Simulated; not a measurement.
# Cu2S2Fe2O2, r2SCAN: a self-consistent calculation at fixed positions

Program: an electronic-structure code (development build), plane waves with its own PAW datasets. The cell is strained, with displaced atoms. It was generated, and needn't be a real material.

## Input

Lengths are in Å, energies in eV and positions fractional. Keys for the starting density, mixing and convergence are left out.

```yaml
crystal:
  lattice:
    - [3.839451, 0.003275, -0.016356]
    - [0.003275, 3.830455, 0.011527]
    - [-0.036996, 0.026074, 8.69146]
  atoms:
    - { symbol: Cu, position: [0.738088, 0.236255, 0.496257] }
    - { symbol: Cu, position: [0.22022, 0.743604, 0.49444] }
    - { symbol: S, position: [0.250522, 0.225687, 0.352266] }
    - { symbol: S, position: [0.714017, 0.735748, 0.659776] }
    - { symbol: Fe, position: [0.233454, 0.75707, 0.998851] }
    - { symbol: Fe, position: [0.734201, 0.215621, 0.007449] }
    - { symbol: O, position: [0.23271, 0.266859, 0.91459] }
    - { symbol: O, position: [0.758869, 0.745915, 0.079008] }
kpoints:
  mp_grid: { grid: [5, 5, 2], shift: [0.0, 0.5, 0.0] }
magnetization:
  spin_polarized: false
scf:
  occupations: { method: fermi_dirac, width: 0.0117 }
  lower_state_search: "off"
hamiltonian:
  pseudopotentials: { kind: paw }
  xc: r2scan
basis:
  ecutwfc: 500
```

## Result

- Free energy: -25177.6633 eV per cell, -3147.2079 eV per atom (its zero depends on the PAW datasets)
- Energy extrapolated to zero smearing: -25177.6597 eV per cell
- Valence electrons: 94
- k-points at the start of the run: 26
- Spin: not polarised

Electrons near each atom are the smooth valence density's integral over a sphere (radii in Å: Cu 1.40, S 1.32, Fe 1.40, O 0.95). The spheres may overlap, only waves up to 11 Å⁻¹ are summed, and the values aren't ionic charges.

| Atom | Electrons |
|---|---|
| Cu 1 | 18.75 |
| Cu 2 | 18.76 |
| S 3 | 5.41 |
| S 4 | 5.27 |
| Fe 5 | 15.66 |
| Fe 6 | 15.69 |
| O 7 | 5.56 |
| O 8 | 5.63 |

Long-wave Fourier components of the smooth valence density, as its integral over the cell times exp(-iG·r), in electrons:

| h k l | d, Å | Re | Im |
|---|---|---|---|
| 0 0 1 | 8.691 | -2.30 | -1.21 |
| 0 0 2 | 4.346 | 61.7 | 1.32 |
| 1 0 0 | 3.839 | 1.84 | 0.16 |
| 0 1 0 | 3.830 | 3.63 | 0.38 |
| 1 0 -1 | 3.523 | -0.54 | 0.60 |
| 0 1 1 | 3.513 | 0.81 | -0.41 |
| 1 0 1 | 3.501 | -0.56 | -0.34 |
| 0 1 -1 | 3.497 | 2.76 | 1.51 |
| 0 0 3 | 2.897 | -1.60 | -4.36 |
| 1 0 -2 | 2.889 | -11.1 | -0.77 |
| 0 1 2 | 2.882 | 13.6 | 0.35 |
| 1 0 2 | 2.865 | 15.4 | 1.14 |
| 0 1 -2 | 2.865 | -7.02 | 0.24 |
| 1 1 0 | 2.714 | 35.7 | 8.49 |

This state isn't known to be the ground state.
